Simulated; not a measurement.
# Ti2Ge2Gd2, RPBE: a self-consistent calculation at fixed positions

Program: an electronic-structure code (development build), plane waves with its own PAW datasets. The cell is a known structure type with other elements put in, at an estimated volume. It was generated, and needn't be a real material.

## Input

Lengths are in Å, energies in eV and positions fractional. Keys for the starting density, mixing and convergence are left out.

```yaml
crystal:
  lattice:
    - [0.0, 4.055859, 0.0]
    - [4.055859, 0.0, 0.0]
    - [2.027929, 2.027929, -7.707026]
  atoms:
    - { symbol: Ti, position: [0.5, 0.0, 0.0] }
    - { symbol: Ti, position: [0.0, 0.5, 0.0] }
    - { symbol: Ge, position: [0.134, 0.134, 0.732] }
    - { symbol: Ge, position: [0.866, 0.866, 0.268] }
    - { symbol: Gd, position: [0.323, 0.323, 0.354] }
    - { symbol: Gd, position: [0.677, 0.677, 0.646] }
kpoints:
  mp_grid: { grid: [5, 5, 3], shift: [0.0, 0.0, 0.0] }
magnetization:
  spin_polarized: false
scf:
  occupations: { method: fermi_dirac, width: 0.0641 }
  lower_state_search: "off"
hamiltonian:
  pseudopotentials: { kind: paw }
  xc: rpbe
basis:
  ecutwfc: 420
```

## Result

- Free energy: -32284.3231 eV per cell, -5380.7205 eV per atom (its zero depends on the PAW datasets)
- Energy extrapolated to zero smearing: -32283.8946 eV per cell
- Valence electrons: 88
- k-points at the start of the run: 24
- Spin: not polarised

Electrons near each atom are the smooth valence density's integral over a sphere (radii in Å: Ti 1.40, Ge 1.40, Gd 1.40). The spheres may overlap, only waves up to 11 Å⁻¹ are summed, and the values aren't ionic charges.

| Atom | Electrons |
|---|---|
| Ti 1 | 10.75 |
| Ti 2 | 10.75 |
| Ge 3 | 13.14 |
| Ge 4 | 13.14 |
| Gd 5 | 15.88 |
| Gd 6 | 15.88 |

Long-wave Fourier components of the smooth valence density, as its integral over the cell times exp(-iG·r), in electrons:

| h k l | d, Å | Re | Im |
|---|---|---|---|
| 0 0 1 | 7.707 | -0.81 | 0.00 |
| 0 1 0 | 3.922 | 3.43 | 0.00 |
| 0 1 1 | 3.922 | 3.43 | 0.00 |
| 1 0 0 | 3.922 | 3.43 | 0.00 |
| 1 0 1 | 3.922 | 3.43 | 0.00 |
| 0 0 2 | 3.853 | -10.9 | 0.00 |
| 0 1 -1 | 3.183 | 5.20 | 0.00 |
| 1 0 -1 | 3.183 | 5.20 | 0.00 |
| 0 1 2 | 3.183 | 5.20 | 0.00 |
| 1 0 2 | 3.183 | 5.20 | 0.00 |
| 1 1 1 | 2.868 | 25.2 | 0.00 |
| 1 -1 0 | 2.868 | 25.2 | 0.00 |
| 1 1 0 | 2.688 | -26.8 | 0.00 |
| 1 1 2 | 2.688 | -26.8 | 0.00 |

A later search on this cell and these settings reached a state 1.7 meV per atom lower, so the state above isn't the ground state.
